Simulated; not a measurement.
# Li2Nb2H4O4, PBE +U: a self-consistent calculation at fixed positions

Program: an electronic-structure code (development build), plane waves with its own PAW datasets. The cell is a known structure type with other elements put in, at an estimated volume. It was generated, and needn't be a real material.

## Input

Lengths are in Å, energies in eV and positions fractional. Keys for the starting density, mixing and convergence are left out.

```yaml
crystal:
  lattice:
    - [0.0, 5.3231827, 0.0]
    - [4.68884519, -2.66159084, 0.0]
    - [2.05488877, 0.0, -6.22835555]
  atoms:
    - { symbol: Li, position: [0.2503, 0.0, 0.0] }
    - { symbol: Li, position: [0.7497, 0.0, 0.0] }
    - { symbol: Nb, position: [0.80832, 0.61664, 0.73192] }
    - { symbol: Nb, position: [0.19168, 0.38336, 0.26808] }
    - { symbol: H, position: [0.663, 0.692, 0.581] }
    - { symbol: H, position: [0.971, 0.308, 0.419] }
    - { symbol: H, position: [0.337, 0.308, 0.419] }
    - { symbol: H, position: [0.029, 0.692, 0.581] }
    - { symbol: O, position: [0.9156, 0.8312, 0.8565] }
    - { symbol: O, position: [0.0844, 0.1688, 0.1435] }
    - { symbol: O, position: [0.6438, 0.2876, 0.8444] }
    - { symbol: O, position: [0.3562, 0.7124, 0.1556] }
kpoints:
  mp_grid: { grid: [4, 4, 3], shift: [0.0, 0.0, 0.0] }
magnetization:
  spin_polarized: false
scf:
  occupations: { method: cold, width: 0.2868 }
hamiltonian:
  pseudopotentials: { kind: paw }
  xc: pbe
  hubbard:
    projectors: all-electron-ortho-atomic
    sites: [{ species: Nb, l: d, u_eff: 1.65 }]
basis:
  ecutwfc: 420
```

## Result

- Free energy: -11825.9078 eV per cell, -985.4923 eV per atom (its zero depends on the PAW datasets)
- Energy extrapolated to zero smearing: -11825.9078 eV per cell
- Valence electrons: 60
- k-points at the start of the run: 17
- Spin: not polarised

Electrons near each atom are the smooth valence density's integral over a sphere (radii in Å: Li 1.40, Nb 1.40, H 0.66, O 0.95). The spheres may overlap, only waves up to 11 Å⁻¹ are summed, and the values aren't ionic charges.

| Atom | Electrons |
|---|---|
| Li 1 | 3.70 |
| Li 2 | 3.70 |
| Nb 3 | 15.74 |
| Nb 4 | 15.74 |
| H 5 | 0.98 |
| H 6 | 0.98 |
| H 7 | 0.98 |
| H 8 | 0.98 |
| O 9 | 6.30 |
| O 10 | 6.30 |
| O 11 | 6.28 |
| O 12 | 6.28 |

Eigenvalues of the Hubbard occupation matrices (for one spin):

- Nb 3 4d: 0.22 0.28 0.43 0.45 0.56
- Nb 4 4d: 0.22 0.28 0.43 0.45 0.56

Long-wave Fourier components of the smooth valence density, as its integral over the cell times exp(-iG·r), in electrons:

| h k l | d, Å | Re | Im |
|---|---|---|---|
| 0 0 1 | 6.228 | 12.4 | 0.00 |
| 1 0 0 | 4.569 | 10.2 | 0.00 |
| 1 -1 0 | 4.569 | 10.2 | 0.00 |
| 0 1 0 | 4.453 | -7.79 | 0.00 |
| 0 1 1 | 4.319 | -3.48 | 0.00 |
| 1 0 1 | 4.004 | -27.1 | 0.00 |
| 1 -1 -1 | 4.004 | -27.1 | 0.00 |
| 1 0 -1 | 3.430 | 25.8 | 0.00 |
| 1 -1 1 | 3.430 | 25.8 | 0.00 |
| 0 1 -1 | 3.181 | 17.8 | 0.00 |
| 0 0 2 | 3.114 | -13.8 | 0.00 |
| 0 1 2 | 3.038 | 18.3 | 0.00 |
| 1 0 2 | 2.791 | -11.0 | 0.00 |
| 1 -1 -2 | 2.791 | -11.0 | 0.00 |

This state isn't known to be the ground state.
